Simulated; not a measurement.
# Ag2, a composed functional: a self-consistent calculation at fixed positions

Program: an electronic-structure code (development build), plane waves with its own PAW datasets. The cell is a known structure type with other elements put in, then strained and with its atoms displaced. It was generated, and needn't be a real material.

## Input

Lengths are in Å, energies in eV and positions fractional. Keys for the starting density, mixing and convergence are left out.

```yaml
crystal:
  lattice:
    - [4.665747, 0.732378, 2.016272]
    - [-1.622058, 0.974315, 2.063412]
    - [0.054655, -1.710577, 1.999167]
  atoms:
    - { symbol: Ag, position: [0.960902, 0.912741, 0.071295] }
    - { symbol: Ag, position: [0.523291, 0.519445, 0.992996] }
kpoints:
  mp_grid: { grid: [4, 7, 7], shift: [0.5, 0.5, 0.0] }
magnetization:
  spin_polarized: false
scf:
  occupations: { method: fermi_dirac }
  lower_state_search: "off"
hamiltonian:
  pseudopotentials: { kind: paw }
  xc: { exchange: rpw86, correlation: lda }
basis:
  ecutwfc: 420
```

## Result

- Free energy: -15378.3068 eV per cell, -7689.1534 eV per atom (its zero depends on the PAW datasets)
- Energy extrapolated to zero smearing: -15378.2996 eV per cell
- Valence electrons: 38
- k-points at the start of the run: 98
- Spin: not polarised

Electrons near each atom are the smooth valence density's integral over a sphere (radii in Å: Ag 1.40). The spheres may overlap, only waves up to 11 Å⁻¹ are summed, and the values aren't ionic charges.

| Atom | Electrons |
|---|---|
| Ag 1 | 18.35 |
| Ag 2 | 18.35 |

Long-wave Fourier components of the smooth valence density, as its integral over the cell times exp(-iG·r), in electrons:

| h k l | d, Å | Re | Im |
|---|---|---|---|
| 1 0 0 | 4.802 | -0.31 | 6.23 |
| 1 -1 0 | 2.566 | 21.7 | -3.58 |
| 0 1 0 | 2.544 | -1.54 | 7.11 |
| 1 0 1 | 2.445 | -0.16 | -1.04 |
| 2 0 0 | 2.401 | 19.2 | 1.91 |
| 0 0 1 | 2.372 | 19.6 | -4.00 |
| 0 1 1 | 2.202 | -0.02 | 1.69 |
| 2 -1 0 | 2.059 | 0.12 | 1.02 |
| 1 1 1 | 2.033 | 16.4 | 1.00 |
| 2 0 1 | 2.026 | 16.8 | -1.73 |
| 1 1 0 | 2.025 | 14.2 | 3.82 |
| 1 -1 -1 | 1.971 | 16.3 | 0.63 |
| 1 0 -1 | 1.908 | -1.68 | 6.52 |
| 2 1 1 | 1.657 | -0.63 | 5.72 |

This state isn't known to be the ground state.
